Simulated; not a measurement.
# Rh2La2In4, r2SCAN: a self-consistent calculation at fixed positions

Program: an electronic-structure code (development build), plane waves with its own PAW datasets. The cell is strained, with displaced atoms. It was generated, and needn't be a real material.

## Input

Lengths are in Å, energies in eV and positions fractional. Keys for the starting density, mixing and convergence are left out.

```yaml
crystal:
  lattice:
    - [4.510686, 0.08896, -0.007389]
    - [2.153551, -5.178159, 0.013594]
    - [0.013108, 0.026803, -8.119518]
  atoms:
    - { symbol: Rh, position: [0.787174, 0.421522, 0.754741] }
    - { symbol: Rh, position: [0.226364, 0.557736, 0.253369] }
    - { symbol: La, position: [0.063786, 0.868637, 0.748423] }
    - { symbol: La, position: [0.931543, 0.11958, 0.254738] }
    - { symbol: In, position: [0.363264, 0.287717, 0.944464] }
    - { symbol: In, position: [0.65276, 0.694771, 0.450766] }
    - { symbol: In, position: [0.644758, 0.704151, 0.053888] }
    - { symbol: In, position: [0.338882, 0.293469, 0.553347] }
kpoints:
  mp_grid: { grid: [4, 4, 3], shift: [0.5, 0.5, 0.5] }
magnetization:
  spin_polarized: false
scf:
  occupations: { method: gaussian, width: 0.0619 }
  lower_state_search: "off"
hamiltonian:
  pseudopotentials: { kind: paw }
  xc: r2scan
basis:
  ecutwfc: 500
```

## Result

- Free energy: -47813.1532 eV per cell, -5976.6442 eV per atom (its zero depends on the PAW datasets)
- Energy extrapolated to zero smearing: -47813.1487 eV per cell
- Valence electrons: 108
- k-points at the start of the run: 24
- Spin: not polarised

Electrons near each atom are the smooth valence density's integral over a sphere (radii in Å: Rh 1.40, La 1.40, In 1.40). The spheres may overlap, only waves up to 11 Å⁻¹ are summed, and the values aren't ionic charges.

| Atom | Electrons |
|---|---|
| Rh 1 | 16.30 |
| Rh 2 | 16.28 |
| La 3 | 8.21 |
| La 4 | 8.20 |
| In 5 | 11.53 |
| In 6 | 11.53 |
| In 7 | 11.52 |
| In 8 | 11.54 |

Long-wave Fourier components of the smooth valence density, as its integral over the cell times exp(-iG·r), in electrons:

| h k l | d, Å | Re | Im |
|---|---|---|---|
| 0 0 1 | 8.119 | -0.40 | 0.41 |
| 0 1 0 | 5.220 | -27.9 | -1.71 |
| 0 1 -1 | 4.404 | -13.8 | -0.86 |
| 0 1 1 | 4.378 | 15.0 | 0.53 |
| 1 0 0 | 4.199 | -6.35 | -0.02 |
| 1 1 0 | 4.081 | -5.44 | -0.03 |
| 0 0 2 | 4.060 | -8.74 | 1.35 |
| 1 0 1 | 3.738 | -12.4 | 2.03 |
| 1 0 -1 | 3.721 | 9.46 | 0.11 |
| 1 1 1 | 3.647 | 11.8 | -0.01 |
| 1 1 -1 | 3.646 | -10.5 | 0.21 |
| 0 1 -2 | 3.215 | 6.28 | 2.17 |
| 0 1 2 | 3.194 | 8.39 | 0.28 |
| 1 0 2 | 2.927 | -25.2 | 0.43 |

This state isn't known to be the ground state.
